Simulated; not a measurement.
# Ni2OsSe2Mg2, PBE0: a self-consistent calculation at fixed positions

Program: an electronic-structure code (development build), plane waves with its own PAW datasets. The cell is a crystal's, with a point defect. It was generated, and needn't be a real material.

## Input

Lengths are in Å, energies in eV and positions fractional. Keys for the starting density, mixing and convergence are left out.

```yaml
crystal:
  lattice:
    - [2.558356, 4.411445, -0.025739]
    - [-2.577729, 4.422631, 0.013421]
    - [-0.026743, -2.950722, 4.324022]
  atoms:
    - { symbol: Ni, position: [0.053956, 0.980873, 0.528495] }
    - { symbol: Ni, position: [0.544784, 0.990374, 0.514897] }
    - { symbol: Os, position: [0.984786, 0.467687, 0.478635] }
    - { symbol: Se, position: [0.295836, 0.300977, 0.852172] }
    - { symbol: Se, position: [0.72035, 0.711394, 0.178075] }
    - { symbol: Mg, position: [0.439715, 0.495142, 0.429201] }
    - { symbol: Mg, position: [0.083118, 0.982959, 0.057579] }
kpoints:
  mp_grid: { grid: [3, 3, 3], shift: [0, 0, 0] }
magnetization:
  spin_polarized: false
scf:
  occupations: { method: fermi_dirac, width: 0.1319 }
hamiltonian:
  pseudopotentials: { kind: paw }
  xc: pbe0
total_charge: 1
basis:
  ecutwfc: 420
```

## Result

The hybrid ran on the mesh above. Its free energy and density were then corrected to a 4×4×4 mesh, by adding the change that a PBE run showed between the two meshes.

- Free energy: -37859.5744 eV per cell, -5408.5106 eV per atom (its zero depends on the PAW datasets)
- Valence electrons: 103
- k-points at the start of the run: 14
- Spin: not polarised

Electrons near each atom are the smooth valence density's integral over a sphere (radii in Å: Ni 1.38, Os 1.40, Se 1.40, Mg 1.40). The spheres may overlap, only waves up to 11 Å⁻¹ are summed, and the values aren't ionic charges.

| Atom | Electrons |
|---|---|
| Ni 1 | 18.44 |
| Ni 2 | 18.70 |
| Os 3 | 16.05 |
| Se 4 | 16.06 |
| Se 5 | 16.45 |
| Mg 6 | 9.39 |
| Mg 7 | 9.27 |

Long-wave Fourier components of the smooth valence density, as its integral over the cell times exp(-iG·r), in electrons:

| h k l | d, Å | Re | Im |
|---|---|---|---|
| 0 0 1 | 4.319 | -29.2 | -5.13 |
| 0 1 0 | 4.223 | 12.0 | 1.27 |
| 1 1 -1 | 4.184 | 10.8 | 0.46 |
| 1 0 0 | 4.174 | 5.01 | -6.46 |
| 1 0 -1 | 3.683 | -18.8 | -2.71 |
| 0 1 -1 | 3.647 | -27.2 | -6.84 |
| 1 1 0 | 3.645 | -17.2 | -1.37 |
| 0 1 1 | 2.634 | 7.43 | 3.25 |
| 1 1 -2 | 2.616 | 20.8 | 2.68 |
| 1 0 1 | 2.597 | 15.6 | -2.29 |
| 1 -1 0 | 2.568 | 22.7 | -2.34 |
| 1 2 -1 | 2.559 | 24.8 | -4.84 |
| 2 1 -1 | 2.550 | 14.7 | 9.25 |
| 1 0 -2 | 2.252 | -6.30 | 2.71 |

This state isn't known to be the ground state.
